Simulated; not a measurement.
# Co4Ho2, a composed functional: a self-consistent calculation at fixed positions

Program: an electronic-structure code (development build), plane waves with its own PAW datasets. The cell is a known structure type with other elements put in, at an estimated volume. It was generated, and needn't be a real material.

## Input

Lengths are in Å, energies in eV and positions fractional. Keys for the starting density, mixing and convergence are left out.

```yaml
crystal:
  lattice:
    - [0.0, 3.598329, 3.598329]
    - [3.598329, 0.0, 3.598329]
    - [3.598329, 3.598329, 0.0]
  atoms:
    - { symbol: Co, position: [0.625, 0.625, 0.625] }
    - { symbol: Co, position: [0.125, 0.625, 0.625] }
    - { symbol: Co, position: [0.625, 0.625, 0.125] }
    - { symbol: Co, position: [0.625, 0.125, 0.625] }
    - { symbol: Ho, position: [0.0, 0.0, 0.0] }
    - { symbol: Ho, position: [0.25, 0.25, 0.25] }
kpoints:
  mp_grid: { grid: [4, 4, 4], shift: [0.0, 0.0, 0.0] }
magnetization:
  spin_polarized: false
scf:
  occupations: { method: fermi_dirac }
  lower_state_search: "off"
hamiltonian:
  pseudopotentials: { kind: paw }
  xc: { exchange: { pbe: 0.34, rpbe: 0.66 }, correlation: pbe }
basis:
  ecutwfc: 420
```

## Result

- Free energy: -43167.0565 eV per cell, -7194.5094 eV per atom (its zero depends on the PAW datasets)
- Energy extrapolated to zero smearing: -43166.2809 eV per cell
- Valence electrons: 110
- k-points at the start of the run: 8
- Spin: not polarised

Electrons near each atom are the smooth valence density's integral over a sphere (radii in Å: Co 1.39, Ho 1.40). The spheres may overlap, only waves up to 11 Å⁻¹ are summed, and the values aren't ionic charges.

| Atom | Electrons |
|---|---|
| Co 1 | 16.72 |
| Co 2 | 16.72 |
| Co 3 | 16.72 |
| Co 4 | 16.72 |
| Ho 5 | 19.10 |
| Ho 6 | 19.10 |

Long-wave Fourier components of the smooth valence density, as its integral over the cell times exp(-iG·r), in electrons:

| h k l | d, Å | Re | Im |
|---|---|---|---|
| 0 0 1 | 4.155 | -4.08 | 4.08 |
| 0 1 0 | 4.155 | -4.08 | 4.08 |
| 1 0 0 | 4.155 | -4.08 | 4.08 |
| 1 1 1 | 4.155 | -4.08 | -4.08 |
| 0 1 -1 | 2.544 | 23.8 | 0.00 |
| 1 0 -1 | 2.544 | 23.8 | 0.00 |
| 1 1 2 | 2.544 | 23.8 | 0.00 |
| 1 -1 0 | 2.544 | 23.8 | 0.00 |
| 1 2 1 | 2.544 | 23.8 | 0.00 |
| 2 1 1 | 2.544 | 23.8 | 0.00 |
| 0 1 2 | 2.170 | 24.7 | 24.7 |
| 0 2 1 | 2.170 | 24.7 | 24.7 |
| 1 0 2 | 2.170 | 24.7 | 24.7 |
| 1 1 -1 | 2.170 | 24.7 | -24.7 |

This state isn't known to be the ground state.
